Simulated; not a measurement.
# P2Sr2Ag2, r2SCAN: a self-consistent calculation at fixed positions

Program: an electronic-structure code (development build), plane waves with its own PAW datasets. The cell matches entry 7209350 of the Crystallography Open Database, at 1.046 times its volume per atom.

## Input

Lengths are in Å, energies in eV and positions fractional. Keys for the starting density, mixing and convergence are left out.

```yaml
crystal:
  lattice:
    - [4.47498524, 0.0, 0.0]
    - [-2.23749262, 3.87545496, 0.0]
    - [0.0, 0.0, 8.35317046]
  atoms:
    - { symbol: P, position: [0.3333, 0.6667, 0.25] }
    - { symbol: P, position: [0.6666, 0.3333, 0.75] }
    - { symbol: Sr, position: [0.0, 0.0, 0.0] }
    - { symbol: Sr, position: [0.0, 0.0, 0.5] }
    - { symbol: Ag, position: [0.3333, 0.6667, 0.75] }
    - { symbol: Ag, position: [0.6666, 0.3333, 0.25] }
kpoints:
  mp_grid: { grid: [5, 5, 2], shift: [0.0, 0.0, 0.0] }
magnetization:
  spin_polarized: false
scf:
  occupations: { method: fermi_dirac }
  lower_state_search: "off"
hamiltonian:
  pseudopotentials: { kind: paw }
  xc: r2scan
basis:
  ecutwfc: 500
```

## Result

- Free energy: -23841.7270 eV per cell, -3973.6212 eV per atom (its zero depends on the PAW datasets)
- Energy extrapolated to zero smearing: -23841.7246 eV per cell
- Valence electrons: 68
- k-points at the start of the run: 18
- Spin: not polarised

Electrons near each atom are the smooth valence density's integral over a sphere (radii in Å: P 1.39, Sr 1.40, Ag 1.40). The spheres may overlap, only waves up to 11 Å⁻¹ are summed, and the values aren't ionic charges.

| Atom | Electrons |
|---|---|
| P 1 | 4.49 |
| P 2 | 4.49 |
| Sr 3 | 8.00 |
| Sr 4 | 8.00 |
| Ag 5 | 18.17 |
| Ag 6 | 18.17 |

Long-wave Fourier components of the smooth valence density, as its integral over the cell times exp(-iG·r), in electrons:

| h k l | d, Å | Re | Im |
|---|---|---|---|
| 0 0 2 | 4.177 | -23.9 | 0.00 |
| 0 1 0 | 3.876 | -5.68 | 0.00 |
| 1 0 0 | 3.876 | -5.69 | -0.01 |
| 1 -1 0 | 3.876 | -5.69 | -0.01 |
| 0 1 1 | 3.515 | -19.9 | 0.00 |
| 0 1 -1 | 3.515 | 19.9 | 0.00 |
| 1 0 1 | 3.515 | 19.9 | 0.01 |
| 1 0 -1 | 3.515 | -19.9 | -0.01 |
| 1 -1 1 | 3.515 | -19.9 | -0.01 |
| 1 -1 -1 | 3.515 | 19.9 | 0.01 |
| 0 1 2 | 2.841 | 22.3 | 0.00 |
| 0 1 -2 | 2.841 | 22.3 | 0.00 |
| 1 0 2 | 2.841 | 22.3 | 0.00 |
| 1 0 -2 | 2.841 | 22.3 | 0.00 |

This state isn't known to be the ground state.
